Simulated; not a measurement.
# Pd4Zr4Si4, a composed functional: a self-consistent calculation at fixed positions

Program: an electronic-structure code (development build), plane waves with its own PAW datasets. The cell is a known structure type with other elements put in, at an estimated volume. It was generated, and needn't be a real material.

## Input

Lengths are in Å, energies in eV and positions fractional. Keys for the starting density, mixing and convergence are left out.

```yaml
crystal:
  lattice:
    - [6.651976, 0.0, 0.0]
    - [0.0, 3.934215, 0.0]
    - [0.0, 0.0, 7.602331]
  atoms:
    - { symbol: Pd, position: [0.14563, 0.25, 0.0638] }
    - { symbol: Pd, position: [0.35437, 0.75, 0.5638] }
    - { symbol: Pd, position: [0.64563, 0.25, 0.4362] }
    - { symbol: Pd, position: [0.85437, 0.75, 0.9362] }
    - { symbol: Zr, position: [0.02422, 0.25, 0.67823] }
    - { symbol: Zr, position: [0.47578, 0.75, 0.17823] }
    - { symbol: Zr, position: [0.52422, 0.25, 0.82177] }
    - { symbol: Zr, position: [0.97578, 0.75, 0.32177] }
    - { symbol: Si, position: [0.26297, 0.25, 0.37804] }
    - { symbol: Si, position: [0.23703, 0.75, 0.87804] }
    - { symbol: Si, position: [0.76297, 0.25, 0.12196] }
    - { symbol: Si, position: [0.73703, 0.75, 0.62196] }
kpoints:
  mp_grid: { grid: [3, 5, 3], shift: [0.5, 0.0, 0.0] }
magnetization:
  spin_polarized: false
scf:
  occupations: { method: fermi_dirac, width: 0.0635 }
  lower_state_search: "off"
hamiltonian:
  pseudopotentials: { kind: paw }
  xc: { exchange: { b88: 0.28, pbe: 0.72 }, correlation: lyp }
basis:
  ecutwfc: 420
```

## Result

- Free energy: -47204.0402 eV per cell, -3933.6700 eV per atom (its zero depends on the PAW datasets)
- Energy extrapolated to zero smearing: -47204.0204 eV per cell
- Valence electrons: 136
- k-points at the start of the run: 12
- Spin: not polarised

Electrons near each atom are the smooth valence density's integral over a sphere (radii in Å: Pd 1.40, Zr 1.40, Si 1.40). The spheres may overlap, only waves up to 11 Å⁻¹ are summed, and the values aren't ionic charges.

| Atom | Electrons |
|---|---|
| Pd 1 | 17.57 |
| Pd 2 | 17.57 |
| Pd 3 | 17.57 |
| Pd 4 | 17.57 |
| Zr 5 | 10.05 |
| Zr 6 | 10.05 |
| Zr 7 | 10.05 |
| Zr 8 | 10.05 |
| Si 9 | 3.74 |
| Si 10 | 3.74 |
| Si 11 | 3.74 |
| Si 12 | 3.74 |

Long-wave Fourier components of the smooth valence density, as its integral over the cell times exp(-iG·r), in electrons:

| h k l | d, Å | Re | Im |
|---|---|---|---|
| 1 0 1 | 5.006 | 19.2 | 0.00 |
| 1 0 -1 | 5.006 | 19.2 | 0.00 |
| 0 0 2 | 3.801 | 19.6 | 0.00 |
| 0 1 1 | 3.494 | 0.23 | 0.00 |
| 0 1 -1 | 3.494 | -0.23 | 0.00 |
| 2 0 0 | 3.326 | 6.62 | 0.00 |
| 1 0 2 | 3.300 | -25.8 | 0.00 |
| 1 0 -2 | 3.300 | 25.8 | 0.00 |
| 1 1 1 | 3.093 | -29.8 | 0.00 |
| 1 1 -1 | 3.093 | -29.8 | 0.00 |
| 1 -1 1 | 3.093 | 29.8 | 0.00 |
| 1 -1 -1 | 3.093 | 29.8 | 0.00 |
| 2 0 1 | 3.047 | -10.8 | 0.00 |
| 2 0 -1 | 3.047 | 10.8 | 0.00 |

This state isn't known to be the ground state.
